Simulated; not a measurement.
# Pd6Lu2B2, r2SCAN: a self-consistent calculation at fixed positions

Program: an electronic-structure code (development build), plane waves with its own PAW datasets. The cell is disordered. It was generated, and needn't be a real material.

## Input

Lengths are in Å, energies in eV and positions fractional. Keys for the starting density, mixing and convergence are left out.

```yaml
crystal:
  lattice:
    - [5.355613, -0.000591, -0.14621]
    - [-0.277817, 4.795456, 1.145831]
    - [-0.702607, -0.833866, 5.828467]
  atoms:
    - { symbol: Pd, position: [0.095029, 0.788063, 0.964386] }
    - { symbol: Pd, position: [0.513767, 0.597756, 0.978686] }
    - { symbol: Pd, position: [0.773755, 0.25921, 0.407189] }
    - { symbol: Pd, position: [0.215221, 0.380614, 0.614379] }
    - { symbol: Pd, position: [0.830535, 0.427631, 0.782095] }
    - { symbol: Pd, position: [0.659474, 0.066382, 0.038578] }
    - { symbol: Lu, position: [0.418231, 0.899, 0.564001] }
    - { symbol: Lu, position: [0.165825, 0.263976, 0.164325] }
    - { symbol: B, position: [0.850757, 0.644853, 0.221066] }
    - { symbol: B, position: [0.971877, 0.794334, 0.600515] }
kpoints:
  mp_grid: { grid: [4, 4, 3], shift: [0.5, 0.5, 0.0] }
magnetization:
  spin_polarized: false
scf:
  occupations: { method: fermi_dirac }
  lower_state_search: "off"
hamiltonian:
  pseudopotentials: { kind: paw }
  xc: r2scan
basis:
  ecutwfc: 500
```

## Result

- Free energy: -71714.2389 eV per cell, -7171.4239 eV per atom (its zero depends on the PAW datasets)
- Energy extrapolated to zero smearing: -71714.1653 eV per cell
- Valence electrons: 164
- k-points at the start of the run: 24
- Spin: not polarised

Electrons near each atom are the smooth valence density's integral over a sphere (radii in Å: Pd 1.40, Lu 1.40, B 1.15). The spheres may overlap, only waves up to 11 Å⁻¹ are summed, and the values aren't ionic charges.

| Atom | Electrons |
|---|---|
| Pd 1 | 17.74 |
| Pd 2 | 17.81 |
| Pd 3 | 17.70 |
| Pd 4 | 17.56 |
| Pd 5 | 17.91 |
| Pd 6 | 17.63 |
| Lu 7 | 23.01 |
| Lu 8 | 23.12 |
| B 9 | 2.64 |
| B 10 | 2.61 |

Long-wave Fourier components of the smooth valence density, as its integral over the cell times exp(-iG·r), in electrons:

| h k l | d, Å | Re | Im |
|---|---|---|---|
| 0 0 1 | 5.843 | 14.2 | 7.85 |
| 1 0 0 | 5.294 | -2.08 | -7.61 |
| 0 1 0 | 4.909 | -6.08 | -19.5 |
| 1 0 -1 | 4.229 | 7.59 | 11.9 |
| 0 1 1 | 3.937 | -27.7 | -2.01 |
| 1 -1 0 | 3.691 | -23.9 | 16.8 |
| 1 0 1 | 3.675 | 6.44 | 0.88 |
| 0 1 -1 | 3.602 | 15.3 | 23.0 |
| 1 1 0 | 3.514 | -6.95 | -18.4 |
| 1 -1 -1 | 3.384 | 12.0 | 11.1 |
| 1 1 -1 | 3.050 | 4.47 | 13.5 |
| 1 1 1 | 2.974 | 18.0 | 17.8 |
| 0 0 2 | 2.921 | 29.8 | -22.6 |
| 1 -1 1 | 2.911 | 32.6 | -19.0 |

This state isn't known to be the ground state.
